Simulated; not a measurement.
# Sr6As2S8, PBE: a self-consistent calculation at fixed positions

Program: an electronic-structure code (development build), plane waves with its own PAW datasets. The cell is a known structure type with other elements put in, then strained and with its atoms displaced. It was generated, and needn't be a real material.

## Input

Lengths are in Å, energies in eV and positions fractional. Keys for the starting density, mixing and convergence are left out.

```yaml
crystal:
  lattice:
    - [7.211237, 0.088977, -0.003286]
    - [0.088977, 7.321413, -0.056207]
    - [-0.003345, -0.057212, 7.316953]
  atoms:
    - { symbol: Sr, position: [0.003876, 0.473819, 0.421022] }
    - { symbol: Sr, position: [0.486627, 0.00487, 0.563077] }
    - { symbol: Sr, position: [0.515266, 0.994932, 0.064474] }
    - { symbol: Sr, position: [0.987465, 0.494372, 0.931987] }
    - { symbol: Sr, position: [0.021465, 0.020181, 0.008864] }
    - { symbol: Sr, position: [0.506518, 0.486807, 0.526501] }
    - { symbol: As, position: [0.974936, 0.022646, 0.491768] }
    - { symbol: As, position: [0.478142, 0.492424, 0.002569] }
    - { symbol: S, position: [0.32882, 0.323694, 0.184775] }
    - { symbol: S, position: [0.359939, 0.706299, 0.821862] }
    - { symbol: S, position: [0.650313, 0.63999, 0.193715] }
    - { symbol: S, position: [0.670732, 0.291722, 0.833716] }
    - { symbol: S, position: [0.810306, 0.169, 0.30903] }
    - { symbol: S, position: [0.860475, 0.797811, 0.654254] }
    - { symbol: S, position: [0.179314, 0.841669, 0.300323] }
    - { symbol: S, position: [0.180673, 0.188026, 0.661857] }
kpoints:
  mp_grid: { grid: [3, 3, 3], shift: [0.0, 0.0, 0.0] }
magnetization:
  spin_polarized: false
scf:
  occupations: { method: fermi_dirac }
  lower_state_search: "off"
hamiltonian:
  pseudopotentials: { kind: paw }
  xc: pbe
basis:
  ecutwfc: 420
```

## Result

- Free energy: -38208.6422 eV per cell, -2388.0401 eV per atom (its zero depends on the PAW datasets)
- Energy extrapolated to zero smearing: -38208.5008 eV per cell
- Valence electrons: 138
- k-points at the start of the run: 14
- Spin: not polarised

Electrons near each atom are the smooth valence density's integral over a sphere (radii in Å: Sr 1.40, As 1.40, S 1.32). The spheres may overlap, only waves up to 11 Å⁻¹ are summed, and the values aren't ionic charges.

| Atom | Electrons |
|---|---|
| Sr 1 | 8.10 |
| Sr 2 | 8.11 |
| Sr 3 | 8.11 |
| Sr 4 | 8.06 |
| Sr 5 | 8.10 |
| Sr 6 | 8.09 |
| As 7 | 14.56 |
| As 8 | 14.62 |
| S 9 | 5.52 |
| S 10 | 5.47 |
| S 11 | 5.48 |
| S 12 | 5.42 |
| S 13 | 5.61 |
| S 14 | 5.41 |
| S 15 | 5.36 |
| S 16 | 5.46 |

Long-wave Fourier components of the smooth valence density, as its integral over the cell times exp(-iG·r), in electrons:

| h k l | d, Å | Re | Im |
|---|---|---|---|
| 0 1 0 | 7.319 | 0.49 | -6.73 |
| 0 0 1 | 7.316 | -0.12 | -2.09 |
| 1 0 0 | 7.210 | -1.73 | -0.40 |
| 0 1 -1 | 5.215 | -16.7 | 2.45 |
| 1 1 0 | 5.200 | 19.1 | -1.91 |
| 1 0 -1 | 5.137 | -19.1 | -1.17 |
| 0 1 1 | 5.135 | -18.6 | 0.28 |
| 1 0 1 | 5.134 | -18.6 | -4.88 |
| 1 -1 0 | 5.074 | 17.3 | 3.25 |
| 1 1 -1 | 4.262 | 2.10 | 1.77 |
| 1 1 1 | 4.216 | 1.66 | -1.33 |
| 1 -1 1 | 4.190 | -0.45 | -1.77 |
| 1 -1 -1 | 4.150 | -3.20 | -0.08 |
| 0 2 0 | 3.659 | 37.4 | -1.33 |

This state isn't known to be the ground state.
